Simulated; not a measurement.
# SmRhSb, PBE: a self-consistent calculation at fixed positions

Program: an electronic-structure code (development build), plane waves with its own PAW datasets. The cell is a known structure type with other elements put in, then strained and with its atoms displaced. It was generated, and needn't be a real material.

## Input

Lengths are in Å, energies in eV and positions fractional. Keys for the starting density, mixing and convergence are left out.

```yaml
crystal:
  lattice:
    - [0.066625, 3.44389, 3.345308]
    - [3.376138, 0.174427, 3.237506]
    - [3.436315, 3.396264, 0.114251]
  atoms:
    - { symbol: Sm, position: [0.445639, 0.492762, 0.516683] }
    - { symbol: Rh, position: [0.255652, 0.246292, 0.221442] }
    - { symbol: Sb, position: [0.034564, 0.965545, 0.990911] }
kpoints:
  mp_grid: { grid: [5, 5, 5], shift: [0.0, 0.0, 0.0] }
magnetization:
  spin_polarized: false
scf:
  occupations: { method: fermi_dirac }
  lower_state_search: "off"
hamiltonian:
  pseudopotentials: { kind: paw }
  xc: pbe
basis:
  ecutwfc: 420
```

## Result

- Free energy: -21129.6626 eV per cell, -7043.2209 eV per atom (its zero depends on the PAW datasets)
- Energy extrapolated to zero smearing: -21129.2906 eV per cell
- Valence electrons: 48
- k-points at the start of the run: 63
- Spin: not polarised

Electrons near each atom are the smooth valence density's integral over a sphere (radii in Å: Sm 1.40, Rh 1.40, Sb 1.40). The spheres may overlap, only waves up to 11 Å⁻¹ are summed, and the values aren't ionic charges.

| Atom | Electrons |
|---|---|
| Sm 1 | 13.84 |
| Rh 2 | 16.34 |
| Sb 3 | 13.20 |

Long-wave Fourier components of the smooth valence density, as its integral over the cell times exp(-iG·r), in electrons:

| h k l | d, Å | Re | Im |
|---|---|---|---|
| 1 1 1 | 3.960 | -1.79 | 10.4 |
| 1 0 0 | 3.860 | -0.13 | -18.7 |
| 0 0 1 | 3.778 | 2.32 | -10.7 |
| 0 1 0 | 3.691 | 0.06 | -10.7 |
| 0 1 1 | 3.371 | 7.45 | -0.33 |
| 1 0 1 | 3.325 | 7.22 | -0.98 |
| 1 1 0 | 3.229 | 6.58 | 3.63 |
| 1 1 2 | 2.413 | 21.9 | 4.94 |
| 2 1 1 | 2.399 | 21.0 | 3.91 |
| 1 2 1 | 2.332 | 20.9 | 5.49 |
| 1 0 -1 | 2.332 | 20.6 | -0.85 |
| 1 -1 0 | 2.324 | 20.7 | -1.51 |
| 0 1 -1 | 2.242 | 20.3 | 0.73 |
| 2 1 2 | 2.063 | 3.49 | -9.86 |

This state isn't known to be the ground state.
